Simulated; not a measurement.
# CdSe2, r2SCAN: a self-consistent calculation at fixed positions

Program: an electronic-structure code (development build), plane waves with its own PAW datasets. The cell is a known structure type with other elements put in, at an estimated volume. It was generated, and needn't be a real material.

## Input

Lengths are in Å, energies in eV and positions fractional. Keys for the starting density, mixing and convergence are left out.

```yaml
crystal:
  lattice:
    - [0.0, 3.196891, 3.196891]
    - [3.196891, 0.0, 3.196891]
    - [3.196891, 3.196891, 0.0]
  atoms:
    - { symbol: Cd, position: [0.0, 0.0, 0.0] }
    - { symbol: Se, position: [0.25, 0.25, 0.25] }
    - { symbol: Se, position: [0.75, 0.75, 0.75] }
kpoints:
  mp_grid: { grid: [5, 5, 5], shift: [0.0, 0.0, 0.0] }
magnetization:
  spin_polarized: false
scf:
  occupations: { method: fermi_dirac, width: 0.023 }
  lower_state_search: "off"
hamiltonian:
  pseudopotentials: { kind: paw }
  xc: r2scan
basis:
  ecutwfc: 500
```

## Result

- Free energy: -19224.0883 eV per cell, -6408.0294 eV per atom (its zero depends on the PAW datasets)
- Energy extrapolated to zero smearing: -19224.0873 eV per cell
- Valence electrons: 52
- k-points at the start of the run: 10
- Spin: not polarised

Electrons near each atom are the smooth valence density's integral over a sphere (radii in Å: Cd 1.40, Se 1.40). The spheres may overlap, only waves up to 11 Å⁻¹ are summed, and the values aren't ionic charges.

| Atom | Electrons |
|---|---|
| Cd 1 | 18.76 |
| Se 2 | 14.96 |
| Se 3 | 14.96 |

Long-wave Fourier components of the smooth valence density, as its integral over the cell times exp(-iG·r), in electrons:

| h k l | d, Å | Re | Im |
|---|---|---|---|
| 0 0 1 | 3.692 | 15.1 | 0.00 |
| 0 1 0 | 3.692 | 15.1 | 0.00 |
| 1 0 0 | 3.692 | 15.1 | 0.00 |
| 1 1 1 | 3.692 | 15.1 | 0.00 |
| 0 1 1 | 3.197 | -8.64 | 0.00 |
| 1 0 1 | 3.197 | -8.64 | 0.00 |
| 1 1 0 | 3.197 | -8.64 | 0.00 |
| 0 1 -1 | 2.260 | 28.1 | 0.00 |
| 1 0 -1 | 2.260 | 28.1 | 0.00 |
| 1 1 2 | 2.260 | 28.1 | 0.00 |
| 1 2 1 | 2.260 | 28.1 | 0.00 |
| 1 -1 0 | 2.260 | 28.1 | 0.00 |
| 2 1 1 | 2.260 | 28.1 | 0.00 |
| 1 1 -1 | 1.928 | 8.82 | 0.00 |

This state isn't known to be the ground state.
